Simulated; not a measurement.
# As2, a composed functional: a self-consistent calculation at fixed positions

Program: an electronic-structure code (development build), plane waves with its own PAW datasets. The cell matches entry 9009651 of the Crystallography Open Database, at 0.993 times its volume per atom.

## Input

Lengths are in Å, energies in eV and positions fractional. Keys for the starting density, mixing and convergence are left out.

```yaml
crystal:
  lattice:
    - [1.875266, 3.248054, 0.0]
    - [-1.875266, 3.248054, 0.0]
    - [-1.875266, 1.082681, 3.477456]
  atoms:
    - { symbol: As, position: [0.22754, 0.54492, 0.68262] }
    - { symbol: As, position: [0.77246, 0.45508, 0.31738] }
kpoints:
  mp_grid: { grid: [6, 6, 5], shift: [0.0, 0.0, 0.5] }
magnetization:
  spin_polarized: false
scf:
  occupations: { method: gaussian, width: 0.1004 }
  lower_state_search: "off"
hamiltonian:
  pseudopotentials: { kind: paw }
  xc: { exchange: r2scan, correlation: pbe }
basis:
  ecutwfc: 500
```

## Result

- Free energy: -9727.9906 eV per cell, -4863.9953 eV per atom (its zero depends on the PAW datasets)
- Energy extrapolated to zero smearing: -9727.9903 eV per cell
- Valence electrons: 30
- k-points at the start of the run: 55
- Spin: not polarised

Electrons near each atom are the smooth valence density's integral over a sphere (radii in Å: As 1.40). The spheres may overlap, only waves up to 11 Å⁻¹ are summed, and the values aren't ionic charges.

| Atom | Electrons |
|---|---|
| As 1 | 14.04 |
| As 2 | 14.04 |

Long-wave Fourier components of the smooth valence density, as its integral over the cell times exp(-iG·r), in electrons:

| h k l | d, Å | Re | Im |
|---|---|---|---|
| 0 0 1 | 3.478 | -8.91 | 0.00 |
| 0 1 1 | 3.101 | 2.88 | 0.00 |
| 1 0 0 | 3.101 | 2.88 | 0.00 |
| 1 1 0 | 3.101 | 2.88 | 0.00 |
| 0 1 0 | 2.757 | -18.2 | 0.00 |
| 1 0 -1 | 2.757 | -18.2 | 0.00 |
| 1 1 1 | 2.757 | -18.2 | 0.00 |
| 0 1 2 | 2.034 | 12.2 | 0.00 |
| 1 0 1 | 2.034 | 12.2 | 0.00 |
| 1 1 -1 | 2.034 | 12.2 | 0.00 |
| 2 1 0 | 1.875 | 13.4 | 0.00 |
| 1 2 1 | 1.875 | 13.4 | 0.00 |
| 1 -1 -1 | 1.875 | 13.4 | 0.00 |
| 0 1 -1 | 1.756 | 7.98 | 0.00 |

This state isn't known to be the ground state.
